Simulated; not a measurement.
# RuPd3B, r2SCAN with spin-orbit coupling: a self-consistent calculation at fixed positions

Program: an electronic-structure code (development build), plane waves with its own PAW datasets. The cell is a known structure type with other elements put in, at an estimated volume. It was generated, and needn't be a real material.

## Input

Lengths are in Å, energies in eV and positions fractional. Keys for the starting density, mixing and convergence are left out.

```yaml
crystal:
  lattice:
    - [3.828332, 0.0, 0.0]
    - [0.0, 3.828332, 0.0]
    - [0.0, 0.0, 3.828332]
  atoms:
    - { symbol: Ru, position: [0.0, 0.0, 0.0], spin: 2, spin_axis: [0.0, 0.0, 1.0] }
    - { symbol: Pd, position: [0.0, 0.5, 0.5], spin: 1, spin_axis: [0.0, 0.0, 1.0] }
    - { symbol: Pd, position: [0.5, 0.0, 0.5], spin: 1, spin_axis: [0.0, 0.0, 1.0] }
    - { symbol: Pd, position: [0.5, 0.5, 0.0], spin: 1, spin_axis: [0.0, 0.0, 1.0] }
    - { symbol: B, position: [0.5, 0.5, 0.5] }
kpoints:
  mp_grid: { grid: [5, 5, 5], shift: [0.0, 0.0, 0.0] }
magnetization:
  noncollinear: true
  spin_orbit: true
scf:
  occupations: { method: cold, width: 0.0546 }
hamiltonian:
  pseudopotentials: { kind: paw_fr }
  xc: r2scan
basis:
  ecutwfc: 500
```

## Result

- Free energy: -26971.8801 eV per cell, -5394.3760 eV per atom (its zero depends on the PAW datasets)
- Energy extrapolated to zero smearing: -26971.8795 eV per cell
- Valence electrons: 73
- k-points at the start of the run: 18
- Spin: spinor wavefunctions
- Total spin moment of the cell: about (0.0, 0.0, 2.4) μB

Electrons near each atom are the smooth valence density's integral over a sphere (radii in Å: Ru 1.40, Pd 1.40, B 1.15). The spheres may overlap, only waves up to 11 Å⁻¹ are summed, and the values aren't ionic charges. The spin moments are the program's own, under a smooth weight round each atom that overlaps its neighbours', so an atom can show some of a neighbour's spin and they needn't add up to the total.

| Atom | Electrons | Spin moment (x, y, z), μB |
|---|---|---|
| Ru 1 | 15.21 | 0.00, 0.00, 1.52 |
| Pd 2 | 18.18 | 0.00, 0.00, 0.18 |
| Pd 3 | 18.18 | 0.00, 0.00, 0.18 |
| Pd 4 | 18.18 | 0.00, 0.00, 0.19 |
| B 5 | 4.51 | 0.00, 0.00, 0.08 |

Long-wave Fourier components of the smooth valence density, as its integral over the cell times exp(-iG·r), in electrons:

| h k l | d, Å | Re | Im |
|---|---|---|---|
| 0 0 1 | 3.828 | -3.87 | 0.00 |
| 0 1 0 | 3.828 | -3.86 | 0.00 |
| 1 0 0 | 3.828 | -3.86 | 0.00 |
| 0 1 1 | 2.707 | -0.74 | 0.00 |
| 0 1 -1 | 2.707 | -0.74 | 0.00 |
| 1 0 1 | 2.707 | -0.74 | 0.00 |
| 1 0 -1 | 2.707 | -0.74 | 0.00 |
| 1 1 0 | 2.707 | -0.75 | 0.00 |
| 1 -1 0 | 2.707 | -0.75 | 0.00 |
| 1 1 1 | 2.210 | 31.5 | 0.00 |
| 1 1 -1 | 2.210 | 31.5 | 0.00 |
| 1 -1 1 | 2.210 | 31.5 | 0.00 |
| 1 -1 -1 | 2.210 | 31.5 | 0.00 |
| 0 0 2 | 1.914 | 26.5 | 0.00 |

A later search on this cell and these settings reached a state 2.4 meV per atom lower, so the state above isn't the ground state.
